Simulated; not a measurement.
# TiCs2Cl6, a composed functional: a self-consistent calculation at fixed positions

Program: an electronic-structure code (development build), plane waves with its own PAW datasets. The cell is strained, with displaced atoms. It was generated, and needn't be a real material.

## Input

Lengths are in Å, energies in eV and positions fractional. Keys for the starting density, mixing and convergence are left out.

```yaml
crystal:
  lattice:
    - [0.078254, 5.039131, 4.998113]
    - [5.068035, 0.046815, 5.029552]
    - [5.189005, 5.19154, -0.074155]
  atoms:
    - { symbol: Ti, position: [0.004908, 0.01434, 0.992144] }
    - { symbol: Cs, position: [0.250243, 0.25512, 0.24087] }
    - { symbol: Cs, position: [0.73662, 0.746631, 0.747633] }
    - { symbol: Cl, position: [0.802186, 0.229855, 0.212807] }
    - { symbol: Cl, position: [0.230025, 0.772602, 0.226632] }
    - { symbol: Cl, position: [0.19993, 0.778818, 0.775031] }
    - { symbol: Cl, position: [0.79699, 0.270109, 0.709855] }
    - { symbol: Cl, position: [0.226623, 0.221323, 0.781339] }
    - { symbol: Cl, position: [0.749039, 0.780736, 0.239685] }
kpoints:
  mp_grid: { grid: [3, 3, 3], shift: [0.5, 0.0, 0.5] }
magnetization:
  spin_polarized: false
scf:
  occupations: { method: fermi_dirac }
  lower_state_search: "off"
hamiltonian:
  pseudopotentials: { kind: paw }
  xc:
    exchange: { pbe: { weight: 1.0, kappa: 0.533, mu: 0.1981 } }
    correlation: pbe
basis:
  ecutwfc: 420
```

## Result

- Free energy: -20223.7414 eV per cell, -2247.0824 eV per atom (its zero depends on the PAW datasets)
- Energy extrapolated to zero smearing: -20223.7414 eV per cell
- Valence electrons: 72
- k-points at the start of the run: 14
- Spin: not polarised

Electrons near each atom are the smooth valence density's integral over a sphere (radii in Å: Ti 1.40, Cs 1.40, Cl 1.28). The spheres may overlap, only waves up to 11 Å⁻¹ are summed, and the values aren't ionic charges.

| Atom | Electrons |
|---|---|
| Ti 1 | 11.23 |
| Cs 2 | 6.68 |
| Cs 3 | 6.68 |
| Cl 4 | 6.26 |
| Cl 5 | 6.22 |
| Cl 6 | 6.23 |
| Cl 7 | 6.19 |
| Cl 8 | 6.28 |
| Cl 9 | 6.19 |

Long-wave Fourier components of the smooth valence density, as the integral over the cell of the density times exp(-iG·r), in electrons:

| h k l | d, Å | Re | Im |
|---|---|---|---|
| 0 0 1 | 5.996 | 13.6 | 0.36 |
| 1 1 1 | 5.880 | 14.3 | -0.55 |
| 0 1 0 | 5.810 | 13.7 | -0.90 |
| 1 0 0 | 5.762 | 16.4 | -0.42 |
| 1 0 1 | 5.088 | 9.02 | -1.54 |
| 0 1 1 | 5.086 | 9.60 | -0.94 |
| 1 1 0 | 5.050 | 8.68 | -5.08 |
| 1 1 2 | 3.670 | 7.96 | -1.82 |
| 0 1 -1 | 3.622 | 8.34 | 0.35 |
| 1 0 -1 | 3.598 | 8.29 | -3.88 |
| 1 2 1 | 3.570 | 7.70 | -1.89 |
| 2 1 1 | 3.548 | 7.71 | 0.18 |
| 1 -1 0 | 3.529 | 8.42 | 0.97 |
| 1 0 2 | 3.119 | 8.53 | 0.14 |

This state isn't known to be the ground state.
